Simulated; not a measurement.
# Cs2Cr2Cl6, r2SCAN: a self-consistent calculation at fixed positions

Program: an electronic-structure code (development build), plane waves with its own PAW datasets. The cell matches entry 1524914 of the Crystallography Open Database, at 0.992 times its volume per atom.

## Input

Lengths are in Å, energies in eV and positions fractional. Keys for the starting density, mixing and convergence are left out.

```yaml
crystal:
  lattice:
    - [7.23695023, 0.0, 0.0]
    - [-3.61847511, 6.26738242, 0.0]
    - [0.0, 0.0, 6.20765962]
  atoms:
    - { symbol: Cs, position: [0.3333, 0.6667, 0.75] }
    - { symbol: Cs, position: [0.6666, 0.3333, 0.25] }
    - { symbol: Cr, position: [0.0, 0.0, 0.0014] }
    - { symbol: Cr, position: [0.0, 0.0, 0.5014] }
    - { symbol: Cl, position: [0.1572, 0.8428, 0.2772] }
    - { symbol: Cl, position: [0.3144, 0.1572, 0.7772] }
    - { symbol: Cl, position: [0.1572, 0.3144, 0.2772] }
    - { symbol: Cl, position: [0.8428, 0.1572, 0.7772] }
    - { symbol: Cl, position: [0.6856, 0.8428, 0.2772] }
    - { symbol: Cl, position: [0.8428, 0.6856, 0.7772] }
kpoints:
  mp_grid: { grid: [3, 3, 3], shift: [0.0, 0.0, 0.5] }
magnetization:
  spin_polarized: false
scf:
  occupations: { method: fermi_dirac }
  lower_state_search: "off"
hamiltonian:
  pseudopotentials: { kind: paw }
  xc: r2scan
basis:
  ecutwfc: 500
```

## Result

- Free energy: -24651.4976 eV per cell, -2465.1498 eV per atom (its zero depends on the PAW datasets)
- Energy extrapolated to zero smearing: -24651.2315 eV per cell
- Valence electrons: 88
- k-points at the start of the run: 10
- Spin: not polarised

Electrons near each atom are the smooth valence density's integral over a sphere (radii in Å: Cs 1.40, Cr 1.40, Cl 1.28). The spheres may overlap, only waves up to 11 Å⁻¹ are summed, and the values aren't ionic charges.

| Atom | Electrons |
|---|---|
| Cs 1 | 6.68 |
| Cs 2 | 6.68 |
| Cr 3 | 13.07 |
| Cr 4 | 13.07 |
| Cl 5 | 6.25 |
| Cl 6 | 6.25 |
| Cl 7 | 6.25 |
| Cl 8 | 6.25 |
| Cl 9 | 6.25 |
| Cl 10 | 6.25 |

Long-wave Fourier components of the smooth valence density, as its integral over the cell times exp(-iG·r), in electrons:

| h k l | d, Å | Re | Im |
|---|---|---|---|
| 1 0 0 | 6.267 | 26.8 | 0.00 |
| 1 -1 0 | 6.267 | 26.8 | 0.00 |
| 0 1 0 | 6.267 | 26.8 | 0.00 |
| 1 0 1 | 4.410 | 1.36 | 1.33 |
| 1 0 -1 | 4.410 | -1.36 | 1.33 |
| 1 -1 1 | 4.410 | -1.36 | -1.33 |
| 1 -1 -1 | 4.410 | 1.36 | -1.33 |
| 0 1 1 | 4.410 | -1.36 | -1.33 |
| 0 1 -1 | 4.410 | 1.36 | -1.33 |
| 2 -1 0 | 3.619 | 20.3 | 0.01 |
| 1 1 0 | 3.619 | 20.3 | 0.00 |
| 1 -2 0 | 3.619 | 20.3 | 0.00 |
| 2 0 0 | 3.134 | 4.91 | 0.00 |
| 2 -2 0 | 3.134 | 4.91 | 0.00 |

This state isn't known to be the ground state.
